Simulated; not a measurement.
# Ru4La2, PBE: a self-consistent calculation at fixed positions

Program: an electronic-structure code (development build), plane waves with its own PAW datasets. The cell is a known structure type with other elements put in, at an estimated volume. It was generated, and needn't be a real material.

## Input

Lengths are in Å, energies in eV and positions fractional. Keys for the starting density, mixing and convergence are left out.

```yaml
crystal:
  lattice:
    - [0.0, 3.862975, 3.862975]
    - [3.862975, 0.0, 3.862975]
    - [3.862975, 3.862975, 0.0]
  atoms:
    - { symbol: Ru, position: [0.625, 0.625, 0.625] }
    - { symbol: Ru, position: [0.125, 0.625, 0.625] }
    - { symbol: Ru, position: [0.625, 0.625, 0.125] }
    - { symbol: Ru, position: [0.625, 0.125, 0.625] }
    - { symbol: La, position: [0.0, 0.0, 0.0] }
    - { symbol: La, position: [0.25, 0.25, 0.25] }
kpoints:
  mp_grid: { grid: [4, 4, 4], shift: [0.0, 0.0, 0.0] }
magnetization:
  spin_polarized: false
scf:
  occupations: { method: fermi_dirac, width: 0.0477 }
  lower_state_search: "off"
hamiltonian:
  pseudopotentials: { kind: paw }
  xc: pbe
basis:
  ecutwfc: 420
```

## Result

- Free energy: -36015.3971 eV per cell, -6002.5662 eV per atom (its zero depends on the PAW datasets)
- Energy extrapolated to zero smearing: -36015.3556 eV per cell
- Valence electrons: 86
- k-points at the start of the run: 8
- Spin: not polarised

Electrons near each atom are the smooth valence density's integral over a sphere (radii in Å: Ru 1.40, La 1.40). The spheres may overlap, only waves up to 11 Å⁻¹ are summed, and the values aren't ionic charges.

| Atom | Electrons |
|---|---|
| Ru 1 | 15.16 |
| Ru 2 | 15.16 |
| Ru 3 | 15.16 |
| Ru 4 | 15.16 |
| La 5 | 8.39 |
| La 6 | 8.39 |

Long-wave Fourier components of the smooth valence density, as its integral over the cell times exp(-iG·r), in electrons:

| h k l | d, Å | Re | Im |
|---|---|---|---|
| 0 1 0 | 4.461 | -11.1 | 11.1 |
| 1 0 0 | 4.461 | -11.1 | 11.1 |
| 1 1 1 | 4.461 | -11.1 | -11.1 |
| 0 0 1 | 4.461 | -11.1 | 11.1 |
| 0 1 -1 | 2.732 | 6.55 | 0.00 |
| 1 0 -1 | 2.732 | 6.55 | 0.00 |
| 1 2 1 | 2.732 | 6.55 | 0.00 |
| 1 -1 0 | 2.732 | 6.55 | 0.00 |
| 2 1 1 | 2.732 | 6.55 | 0.00 |
| 1 1 2 | 2.732 | 6.55 | 0.00 |
| 0 2 1 | 2.329 | 12.6 | 12.6 |
| 1 2 0 | 2.329 | 12.6 | 12.6 |
| 1 -1 1 | 2.329 | 12.6 | -12.6 |
| 1 -1 -1 | 2.329 | 12.6 | 12.6 |

This state isn't known to be the ground state.
